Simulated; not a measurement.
# BaSnP2O8, r2SCAN: a self-consistent calculation at fixed positions

Program: an electronic-structure code (development build), plane waves with its own PAW datasets. The cell is disordered. It was generated, and needn't be a real material.

## Input

Lengths are in Å, energies in eV and positions fractional. Keys for the starting density, mixing and convergence are left out.

```yaml
crystal:
  lattice:
    - [5.404059, 0.346096, -0.103372]
    - [0.755505, 6.065854, -0.583863]
    - [1.070104, 0.644311, 5.747775]
  atoms:
    - { symbol: Ba, position: [0.901902, 0.604836, 0.882533] }
    - { symbol: Sn, position: [0.232743, 0.78184, 0.2997] }
    - { symbol: P, position: [0.665502, 0.378111, 0.382723] }
    - { symbol: P, position: [0.480174, 0.276006, 0.839246] }
    - { symbol: O, position: [0.128601, 0.189113, 0.142318] }
    - { symbol: O, position: [0.045707, 0.068244, 0.840103] }
    - { symbol: O, position: [0.448258, 0.110118, 0.308557] }
    - { symbol: O, position: [0.988506, 0.129715, 0.505359] }
    - { symbol: O, position: [0.390418, 0.92668, 0.904761] }
    - { symbol: O, position: [0.439303, 0.641524, 0.641261] }
    - { symbol: O, position: [0.640398, 0.835201, 0.435499] }
    - { symbol: O, position: [0.224346, 0.388755, 0.439342] }
kpoints:
  mp_grid: { grid: [4, 3, 3], shift: [0.0, 0.0, 0.0] }
magnetization:
  spin_polarized: false
scf:
  occupations: { method: fermi_dirac, width: 0.0103 }
  lower_state_search: "off"
hamiltonian:
  pseudopotentials: { kind: paw }
  xc: r2scan
basis:
  ecutwfc: 500
```

## Result

- Free energy: -18041.6056 eV per cell, -1503.4671 eV per atom (its zero depends on the PAW datasets)
- Energy extrapolated to zero smearing: -18041.6043 eV per cell
- Valence electrons: 82
- k-points at the start of the run: 19
- Spin: not polarised

Electrons near each atom are the smooth valence density's integral over a sphere (radii in Å: Ba 1.40, Sn 1.40, P 1.39, O 0.95). The spheres may overlap, only waves up to 11 Å⁻¹ are summed, and the values aren't ionic charges.

| Atom | Electrons |
|---|---|
| Ba 1 | 7.28 |
| Sn 2 | 11.86 |
| P 3 | 3.83 |
| P 4 | 3.75 |
| O 5 | 5.28 |
| O 6 | 5.23 |
| O 7 | 5.28 |
| O 8 | 5.30 |
| O 9 | 5.33 |
| O 10 | 5.38 |
| O 11 | 5.30 |
| O 12 | 5.34 |

Long-wave Fourier components of the smooth valence density, as its integral over the cell times exp(-iG·r), in electrons:

| h k l | d, Å | Re | Im |
|---|---|---|---|
| 0 1 0 | 6.031 | 8.75 | 2.57 |
| 0 0 1 | 5.796 | -9.39 | -7.05 |
| 1 0 0 | 5.246 | -1.11 | -18.3 |
| 1 1 0 | 4.377 | 1.62 | -13.0 |
| 1 0 1 | 4.257 | -4.01 | 1.79 |
| 0 1 1 | 4.192 | 2.84 | -5.87 |
| 0 1 -1 | 4.167 | 3.71 | 2.85 |
| 1 1 1 | 3.761 | -2.75 | -3.25 |
| 1 -1 0 | 3.640 | 0.55 | 3.13 |
| 1 0 -1 | 3.604 | 14.4 | -1.23 |
| 1 1 -1 | 3.276 | -7.68 | -5.91 |
| 1 -1 1 | 3.250 | -5.31 | -5.91 |
| 0 2 0 | 3.016 | -7.27 | -5.50 |
| 1 -1 -1 | 2.939 | -0.32 | -19.6 |

This state isn't known to be the ground state.
